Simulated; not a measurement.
# Cr4B2, PBE: a self-consistent calculation at fixed positions

Program: an electronic-structure code (development build), plane waves with its own PAW datasets. The cell matches entry 1009055 of the Crystallography Open Database, at 1.029 times its volume per atom.

## Input

Lengths are in Å, energies in eV and positions fractional. Keys for the starting density, mixing and convergence are left out.

```yaml
crystal:
  lattice:
    - [-2.61761558, 2.61761558, 2.17890624]
    - [2.61761558, -2.61761558, 2.17890624]
    - [2.61761558, 2.61761558, -2.17890624]
  atoms:
    - { symbol: Cr, position: [0.667, 0.167, 0.834] }
    - { symbol: Cr, position: [0.167, 0.333, 0.5] }
    - { symbol: Cr, position: [0.333, 0.833, 0.166] }
    - { symbol: Cr, position: [0.833, 0.667, 0.5] }
    - { symbol: B, position: [0.25, 0.25, 0.0] }
    - { symbol: B, position: [0.75, 0.75, 0.0] }
kpoints:
  mp_grid: { grid: [5, 5, 5], shift: [0.0, 0.0, 0.0] }
magnetization:
  spin_polarized: false
scf:
  occupations: { method: fermi_dirac }
  lower_state_search: "off"
hamiltonian:
  pseudopotentials: { kind: paw }
  xc: pbe
basis:
  ecutwfc: 420
```

## Result

- Free energy: -13825.0213 eV per cell, -2304.1702 eV per atom (its zero depends on the PAW datasets)
- Energy extrapolated to zero smearing: -13824.9332 eV per cell
- Valence electrons: 62
- k-points at the start of the run: 18
- Spin: not polarised

Electrons near each atom are the smooth valence density's integral over a sphere (radii in Å: Cr 1.40, B 1.15). The spheres may overlap, only waves up to 11 Å⁻¹ are summed, and the values aren't ionic charges.

| Atom | Electrons |
|---|---|
| Cr 1 | 13.96 |
| Cr 2 | 13.96 |
| Cr 3 | 13.96 |
| Cr 4 | 13.96 |
| B 5 | 3.12 |
| B 6 | 3.12 |

Long-wave Fourier components of the smooth valence density, as its integral over the cell times exp(-iG·r), in electrons:

| h k l | d, Å | Re | Im |
|---|---|---|---|
| 0 0 1 | 3.702 | -6.98 | 0.00 |
| 1 -1 0 | 3.702 | -6.98 | 0.00 |
| 1 -1 1 | 2.618 | -14.9 | 0.00 |
| 1 -1 -1 | 2.618 | -14.9 | 0.00 |
| 1 1 -1 | 2.179 | 27.2 | 0.00 |
| 0 1 1 | 2.062 | 20.2 | 0.00 |
| 0 1 -2 | 2.062 | -20.2 | 0.00 |
| 1 0 1 | 2.062 | -20.2 | 0.00 |
| 1 0 -2 | 2.062 | 20.2 | 0.00 |
| 1 -2 0 | 2.062 | -20.2 | 0.00 |
| 1 -2 1 | 2.062 | 20.2 | 0.00 |
| 2 -1 -1 | 2.062 | -20.2 | 0.00 |
| 2 -1 0 | 2.062 | 20.2 | 0.00 |
| 0 2 -1 | 1.878 | -6.83 | 0.00 |

This state isn't known to be the ground state.
